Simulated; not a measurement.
# Te8Li16, r2SCAN: a self-consistent calculation at fixed positions

Program: an electronic-structure code (development build), plane waves with its own PAW datasets. The cell is disordered. It was generated, and needn't be a real material.

## Input

Lengths are in Å, energies in eV and positions fractional. Keys for the starting density, mixing and convergence are left out.

```yaml
crystal:
  lattice:
    - [9.368652, -0.326369, -0.861046]
    - [-1.302119, 9.542312, 0.645399]
    - [-0.727266, -0.604778, 7.127786]
  atoms:
    - { symbol: Te, position: [0.327634, 0.999257, 0.57787] }
    - { symbol: Te, position: [0.026183, 0.053837, 0.162276] }
    - { symbol: Te, position: [0.367684, 0.153237, 0.208867] }
    - { symbol: Te, position: [0.645184, 0.722723, 0.639314] }
    - { symbol: Te, position: [0.322466, 0.447389, 0.438921] }
    - { symbol: Te, position: [0.882612, 0.740583, 0.00652] }
    - { symbol: Te, position: [0.892632, 0.832047, 0.41956] }
    - { symbol: Te, position: [0.271816, 0.81553, 0.063868] }
    - { symbol: Li, position: [0.084896, 0.20632, 0.541515] }
    - { symbol: Li, position: [0.777326, 0.520879, 0.281128] }
    - { symbol: Li, position: [0.585942, 0.880745, 0.269772] }
    - { symbol: Li, position: [0.182141, 0.489634, 0.931866] }
    - { symbol: Li, position: [0.663585, 0.432581, 0.877963] }
    - { symbol: Li, position: [0.495752, 0.5939, 0.089749] }
    - { symbol: Li, position: [0.332801, 0.699175, 0.700355] }
    - { symbol: Li, position: [0.000434, 0.360949, 0.200255] }
    - { symbol: Li, position: [0.901015, 0.292674, 0.792996] }
    - { symbol: Li, position: [0.693091, 0.213272, 0.179964] }
    - { symbol: Li, position: [0.701523, 0.973099, 0.924608] }
    - { symbol: Li, position: [0.644594, 0.113409, 0.557241] }
    - { symbol: Li, position: [0.111459, 0.653899, 0.344269] }
    - { symbol: Li, position: [0.35632, 0.284087, 0.82577] }
    - { symbol: Li, position: [0.94161, 0.587345, 0.670845] }
    - { symbol: Li, position: [0.073295, 0.961798, 0.785148] }
kpoints:
  mp_grid: { grid: [2, 2, 3], shift: [0.5, 0.0, 0.0] }
magnetization:
  spin_polarized: false
scf:
  occupations: { method: methfessel_paxton, width: 0.044 }
  lower_state_search: "off"
hamiltonian:
  pseudopotentials: { kind: paw }
  xc: r2scan
basis:
  ecutwfc: 500
```

## Result

- Free energy: -59246.5177 eV per cell, -2468.6049 eV per atom (its zero depends on the PAW datasets)
- Energy extrapolated to zero smearing: -59246.5183 eV per cell
- Valence electrons: 176
- k-points at the start of the run: 6
- Spin: not polarised

Electrons near each atom are the smooth valence density's integral over a sphere (radii in Å: Te 1.40, Li 1.40). The spheres may overlap, only waves up to 11 Å⁻¹ are summed, and the values aren't ionic charges.

| Atom | Electrons |
|---|---|
| Te 1 | 14.05 |
| Te 2 | 14.06 |
| Te 3 | 13.96 |
| Te 4 | 14.06 |
| Te 5 | 14.03 |
| Te 6 | 14.06 |
| Te 7 | 14.08 |
| Te 8 | 14.05 |
| Li 9 | 2.38 |
| Li 10 | 2.41 |
| Li 11 | 2.40 |
| Li 12 | 2.38 |
| Li 13 | 2.38 |
| Li 14 | 2.31 |
| Li 15 | 2.45 |
| Li 16 | 2.43 |
| Li 17 | 2.42 |
| Li 18 | 2.41 |
| Li 19 | 2.35 |
| Li 20 | 2.35 |
| Li 21 | 2.44 |
| Li 22 | 2.38 |
| Li 23 | 2.42 |
| Li 24 | 2.45 |

Long-wave Fourier components of the smooth valence density, as the integral over the cell of the density times exp(-iG·r), in electrons:

| h k l | d, Å | Re | Im |
|---|---|---|---|
| 0 1 0 | 9.497 | 26.3 | 29.8 |
| 1 0 0 | 9.097 | 5.61 | -19.1 |
| 1 -1 0 | 7.247 | 33.8 | -22.1 |
| 0 0 1 | 7.057 | -5.18 | -22.6 |
| 1 0 -1 | 6.180 | 31.3 | 14.6 |
| 1 1 0 | 6.052 | -15.2 | 2.16 |
| 0 1 -1 | 5.768 | 17.8 | 15.9 |
| 0 1 1 | 5.566 | -7.95 | -8.87 |
| 1 -1 -1 | 5.403 | -5.34 | -2.37 |
| 1 0 1 | 5.120 | 1.59 | -9.26 |
| 1 1 -1 | 4.982 | 1.56 | 1.05 |
| 1 -1 1 | 4.768 | -22.0 | -19.7 |
| 0 2 0 | 4.749 | -10.2 | 0.44 |
| 1 -2 0 | 4.556 | -5.41 | -32.4 |

This state isn't known to be the ground state.
